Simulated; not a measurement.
# Se8La4Cu4, PBE: a self-consistent calculation at fixed positions

Program: an electronic-structure code (development build), plane waves with its own PAW datasets. The cell is a slab in vacuum. It was generated, and needn't be a real material.

## Input

Lengths are in Å, energies in eV and positions fractional. Keys for the starting density, mixing and convergence are left out.

```yaml
crystal:
  lattice:
    - [6.876334, 0.0, 0.0]
    - [-0.193228, -7.614369, 0.0]
    - [0.0, 0.0, 17.265096]
  atoms:
    - { symbol: Se, position: [0.883656, 0.297492, 0.367468] }
    - { symbol: Se, position: [0.415394, 0.793118, 0.309386] }
    - { symbol: Se, position: [0.930927, 0.744184, 0.306613] }
    - { symbol: Se, position: [0.396148, 0.239716, 0.377529] }
    - { symbol: La, position: [0.112113, 0.094555, 0.277108] }
    - { symbol: La, position: [0.312907, 0.560475, 0.020383] }
    - { symbol: La, position: [0.797017, 0.954567, 0.035883] }
    - { symbol: La, position: [0.639239, 0.466321, 0.253881] }
    - { symbol: Se, position: [0.209267, 0.40228, 0.179892] }
    - { symbol: Se, position: [0.213151, 0.895289, 0.091691] }
    - { symbol: Se, position: [0.675692, 0.598437, 0.109203] }
    - { symbol: Se, position: [0.686618, 0.115478, 0.18787] }
    - { symbol: Cu, position: [0.0082, 0.669382, 0.169117] }
    - { symbol: Cu, position: [0.398119, 0.12808, 0.115478] }
    - { symbol: Cu, position: [0.884224, 0.340896, 0.1166] }
    - { symbol: Cu, position: [0.512273, 0.833249, 0.171701] }
kpoints:
  mp_grid: { grid: [3, 3, 1], shift: [0.0, 0.5, 0.0] }
magnetization:
  spin_polarized: false
scf:
  occupations: { method: fermi_dirac }
  lower_state_search: "off"
hamiltonian:
  pseudopotentials: { kind: paw }
  xc: pbe
basis:
  ecutwfc: 420
```

## Result

- Free energy: -95262.8560 eV per cell, -5953.9285 eV per atom (its zero depends on the PAW datasets)
- Energy extrapolated to zero smearing: -95262.6355 eV per cell
- Valence electrons: 248
- k-points at the start of the run: 5
- Spin: not polarised

Electrons near each atom are the smooth valence density's integral over a sphere (radii in Å: Se 1.40, La 1.40, Cu 1.40). The spheres may overlap, only waves up to 11 Å⁻¹ are summed, and the values aren't ionic charges.

| Atom | Electrons |
|---|---|
| Se 1 | 14.93 |
| Se 2 | 14.84 |
| Se 3 | 14.91 |
| Se 4 | 14.81 |
| La 5 | 8.28 |
| La 6 | 8.18 |
| La 7 | 8.17 |
| La 8 | 8.29 |
| Se 9 | 15.08 |
| Se 10 | 15.25 |
| Se 11 | 15.28 |
| Se 12 | 15.17 |
| Cu 13 | 18.49 |
| Cu 14 | 18.67 |
| Cu 15 | 18.45 |
| Cu 16 | 18.69 |

Long-wave Fourier components of the smooth valence density, as its integral over the cell times exp(-iG·r), in electrons:

| h k l | d, Å | Re | Im |
|---|---|---|---|
| 0 0 1 | 17.265 | 69.4 | -183 |
| 0 0 2 | 8.633 | -51.2 | -70.8 |
| 0 1 0 | 7.614 | 0.55 | 1.41 |
| 0 1 1 | 6.967 | 4.79 | 17.1 |
| 0 1 -1 | 6.967 | -1.29 | 17.2 |
| 1 0 0 | 6.874 | -6.03 | 0.84 |
| 1 0 1 | 6.386 | -0.91 | 2.81 |
| 1 0 -1 | 6.386 | -7.38 | -3.52 |
| 0 0 3 | 5.755 | -26.5 | -43.2 |
| 0 1 2 | 5.710 | 15.6 | -12.6 |
| 0 1 -2 | 5.710 | -12.6 | -11.1 |
| 1 0 2 | 5.378 | 1.11 | 0.03 |
| 1 0 -2 | 5.378 | -4.62 | -11.5 |
| 1 -1 0 | 5.168 | -30.2 | -13.1 |

This state isn't known to be the ground state.
